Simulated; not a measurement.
# Mn2PtAsLi2, PBE: a self-consistent calculation at fixed positions

Program: an electronic-structure code (development build), plane waves with its own PAW datasets. The cell is a crystal's, with a point defect. It was generated, and needn't be a real material.

## Input

Lengths are in Å, energies in eV and positions fractional. Keys for the starting density, mixing and convergence are left out.

```yaml
crystal:
  lattice:
    - [4.429414, -0.043545, 0.004733]
    - [-0.043545, 3.950312, -0.102168]
    - [0.006861, -0.148087, 6.166563]
  atoms:
    - { symbol: Mn, position: [0.04959, 0.038626, 0.048568], spin: 4.5, spin_axis: [0.44775, -0.02585, 0.89378] }
    - { symbol: Mn, position: [0.525392, 0.489499, 0.012228], spin: 4.5, spin_axis: [0.44663, 0.0171, -0.89456] }
    - { symbol: Pt, position: [0.023005, 0.493666, 0.744097] }
    - { symbol: As, position: [0.472186, 0.04839, 0.289814] }
    - { symbol: Li, position: [0.978951, 0.051817, 0.513475] }
    - { symbol: Li, position: [0.504848, 0.541589, 0.456155] }
kpoints:
  mp_grid: { grid: [4, 5, 3], shift: [0.5, 0.0, 0.0] }
magnetization:
  noncollinear: true
  spin_orbit: false
scf:
  occupations: { method: fermi_dirac }
hamiltonian:
  pseudopotentials: { kind: paw }
  xc: pbe
basis:
  ecutwfc: 420
```

## Result

- Free energy: -25586.0411 eV per cell, -4264.3402 eV per atom (its zero depends on the PAW datasets)
- Energy extrapolated to zero smearing: -25585.9929 eV per cell
- Valence electrons: 69
- k-points at the start of the run: 30
- Spin: spinor wavefunctions
- Total spin moment of the cell: about (0.0, 0.0, 0.0) μB

Electrons near each atom are the smooth valence density's integral over a sphere (radii in Å: Mn 1.40, Pt 1.40, As 1.40, Li 1.40). The spheres may overlap, only waves up to 11 Å⁻¹ are summed, and the values aren't ionic charges. The spin moments are the program's own, under a smooth weight round each atom that overlaps its neighbours', so an atom can show some of a neighbour's spin and they needn't add up to the total.

| Atom | Electrons | Spin moment (x, y, z), μB |
|---|---|---|
| Mn 1 | 14.11 | -0.01, -0.09, 3.63 |
| Mn 2 | 14.06 | 0.03, 0.09, -3.66 |
| Pt 3 | 16.96 | 0.00, 0.00, 0.04 |
| As 4 | 14.34 | 0.00, 0.00, 0.00 |
| Li 5 | 3.19 | 0.00, 0.00, 0.03 |
| Li 6 | 3.22 | 0.00, 0.00, 0.00 |

Long-wave Fourier components of the smooth valence density, as its integral over the cell times exp(-iG·r), in electrons:

| h k l | d, Å | Re | Im |
|---|---|---|---|
| 0 0 1 | 6.161 | 17.4 | -2.74 |
| 1 0 0 | 4.429 | 1.41 | -5.68 |
| 0 1 0 | 3.946 | -2.50 | -7.88 |
| 1 0 1 | 3.598 | 0.36 | 20.2 |
| 1 0 -1 | 3.594 | 2.42 | -22.9 |
| 0 1 -1 | 3.401 | 0.38 | 21.5 |
| 0 1 1 | 3.250 | -6.12 | -25.3 |
| 0 0 2 | 3.080 | 2.17 | -2.81 |
| 1 -1 0 | 2.977 | 4.15 | -4.43 |
| 1 1 0 | 2.916 | 1.85 | -4.82 |
| 1 -1 1 | 2.722 | 11.5 | -8.56 |
| 1 1 -1 | 2.673 | 18.1 | -1.01 |
| 1 -1 -1 | 2.641 | 23.7 | 2.46 |
| 1 1 1 | 2.600 | 14.7 | -9.14 |

This state isn't known to be the ground state.
